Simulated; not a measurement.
# Ag2Y2, r2SCAN: a self-consistent calculation at fixed positions

Program: an electronic-structure code (development build), plane waves with its own PAW datasets. The cell is a known structure type with other elements put in, at an estimated volume, with no exact symmetry. It was generated, and needn't be a real material.

## Input

Lengths are in Å, energies in eV and positions fractional. Keys for the starting density, mixing and convergence are left out.

```yaml
crystal:
  lattice:
    - [3.47910194, -0.00506891, -3.69651066]
    - [0.03343292, 3.58154195, 0.03850282]
    - [3.41996824, 0.07193574, 3.63737696]
  atoms:
    - { symbol: Ag, position: [0.948591, 0.954035, 0.002367] }
    - { symbol: Ag, position: [0.489317, 0.032696, 0.542385] }
    - { symbol: "Y", position: [0.032116, 0.561135, 0.490319] }
    - { symbol: "Y", position: [0.490932, 0.534259, 0.065776] }
kpoints:
  mp_grid: { grid: [4, 5, 4], shift: [0.0, 0.5, 0.5] }
magnetization:
  spin_polarized: false
scf:
  occupations: { method: fermi_dirac }
  lower_state_search: "off"
hamiltonian:
  pseudopotentials: { kind: paw }
  xc: r2scan
basis:
  ecutwfc: 500
```

## Result

- Free energy: -22928.0675 eV per cell, -5732.0169 eV per atom (its zero depends on the PAW datasets)
- Energy extrapolated to zero smearing: -22928.0210 eV per cell
- Valence electrons: 60
- k-points at the start of the run: 40
- Spin: not polarised

Electrons near each atom are the smooth valence density's integral over a sphere (radii in Å: Ag 1.40, Y 1.40). The spheres may overlap, only waves up to 11 Å⁻¹ are summed, and the values aren't ionic charges.

| Atom | Electrons |
|---|---|
| Ag 1 | 18.23 |
| Ag 2 | 18.23 |
| Y 3 | 8.90 |
| Y 4 | 8.89 |

Long-wave Fourier components of the smooth valence density, as the integral over the cell of the density times exp(-iG·r), in electrons:

| h k l | d, Å | Re | Im |
|---|---|---|---|
| 1 0 0 | 5.067 | -0.97 | 2.00 |
| 0 0 1 | 4.982 | -0.09 | 0.31 |
| 1 0 -1 | 3.666 | 15.2 | 8.25 |
| 0 1 0 | 3.580 | 15.6 | 4.86 |
| 1 0 1 | 3.449 | 15.2 | 4.44 |
| 0 1 1 | 2.948 | 1.57 | 10.4 |
| 1 -1 0 | 2.925 | 0.36 | -2.56 |
| 1 1 0 | 2.923 | -1.39 | 10.8 |
| 0 1 -1 | 2.869 | -0.92 | -0.07 |
| 1 -1 -1 | 2.589 | 28.3 | 9.53 |
| 1 1 -1 | 2.534 | 27.0 | 6.35 |
| 2 0 0 | 2.533 | 27.5 | 6.88 |
| 1 1 1 | 2.508 | 26.0 | -2.48 |
| 0 0 2 | 2.491 | 26.8 | -8.29 |

This state isn't known to be the ground state.
